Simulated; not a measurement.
# Dy4Pb2Pd4, r2SCAN: a self-consistent calculation at fixed positions

Program: an electronic-structure code (development build), plane waves with its own PAW datasets. The cell matches entry 1532876 of the Crystallography Open Database, at 0.983 times its volume per atom.

## Input

Lengths are in Å, energies in eV and positions fractional. Keys for the starting density, mixing and convergence are left out.

```yaml
crystal:
  lattice:
    - [7.704042, 0.0, 0.0]
    - [0.0, 7.704042, 0.0]
    - [0.0, 0.0, 3.63525]
  atoms:
    - { symbol: Dy, position: [0.1726, 0.6726, 0.5] }
    - { symbol: Dy, position: [0.3274, 0.1726, 0.5] }
    - { symbol: Dy, position: [0.8274, 0.3274, 0.5] }
    - { symbol: Dy, position: [0.6726, 0.8274, 0.5] }
    - { symbol: Pb, position: [0.0, 0.0, 0.0] }
    - { symbol: Pb, position: [0.5, 0.5, 0.0] }
    - { symbol: Pd, position: [0.3741, 0.8741, 0.0] }
    - { symbol: Pd, position: [0.1259, 0.3741, 0.0] }
    - { symbol: Pd, position: [0.6259, 0.1259, 0.0] }
    - { symbol: Pd, position: [0.8741, 0.6259, 0.0] }
kpoints:
  mp_grid: { grid: [3, 3, 5], shift: [0.0, 0.0, 0.0] }
magnetization:
  spin_polarized: false
scf:
  occupations: { method: fermi_dirac, width: 0.0647 }
  lower_state_search: standard
hamiltonian:
  pseudopotentials: { kind: paw }
  xc: r2scan
basis:
  ecutwfc: 500
```

## Result

- Free energy: -94246.5457 eV per cell, -9424.6546 eV per atom (its zero depends on the PAW datasets)
- Energy extrapolated to zero smearing: -94246.2079 eV per cell
- Valence electrons: 180
- k-points at the start of the run: 23 (the crystal's symmetry wasn't imposed)
- Spin: not polarised

Electrons near each atom are the smooth valence density's integral over a sphere (radii in Å: Dy 1.40, Pb 1.40, Pd 1.40). The spheres may overlap, only waves up to 11 Å⁻¹ are summed, and the values aren't ionic charges.

| Atom | Electrons |
|---|---|
| Dy 1 | 17.92 |
| Dy 2 | 17.92 |
| Dy 3 | 17.92 |
| Dy 4 | 17.92 |
| Pb 5 | 12.15 |
| Pb 6 | 12.14 |
| Pd 7 | 17.45 |
| Pd 8 | 17.45 |
| Pd 9 | 17.45 |
| Pd 10 | 17.45 |

Long-wave Fourier components of the smooth valence density, as its integral over the cell times exp(-iG·r), in electrons:

| h k l | d, Å | Re | Im |
|---|---|---|---|
| 1 1 0 | 5.448 | -23.2 | 0.00 |
| 1 -1 0 | 5.448 | -23.2 | 0.00 |
| 0 2 0 | 3.852 | -15.0 | 0.00 |
| 2 0 0 | 3.852 | -15.0 | 0.00 |
| 0 0 1 | 3.635 | 14.5 | 0.00 |
| 1 2 0 | 3.445 | -3.66 | 0.00 |
| 1 -2 0 | 3.445 | 3.71 | 0.00 |
| 2 1 0 | 3.445 | 3.71 | 0.00 |
| 2 -1 0 | 3.445 | -3.66 | 0.00 |
| 1 1 1 | 3.024 | 2.96 | 0.00 |
| 1 1 -1 | 3.024 | 2.96 | 0.00 |
| 1 -1 1 | 3.024 | 2.96 | 0.00 |
| 1 -1 -1 | 3.024 | 2.96 | 0.00 |
| 2 2 0 | 2.724 | 28.4 | 0.00 |

This state isn't known to be the ground state.
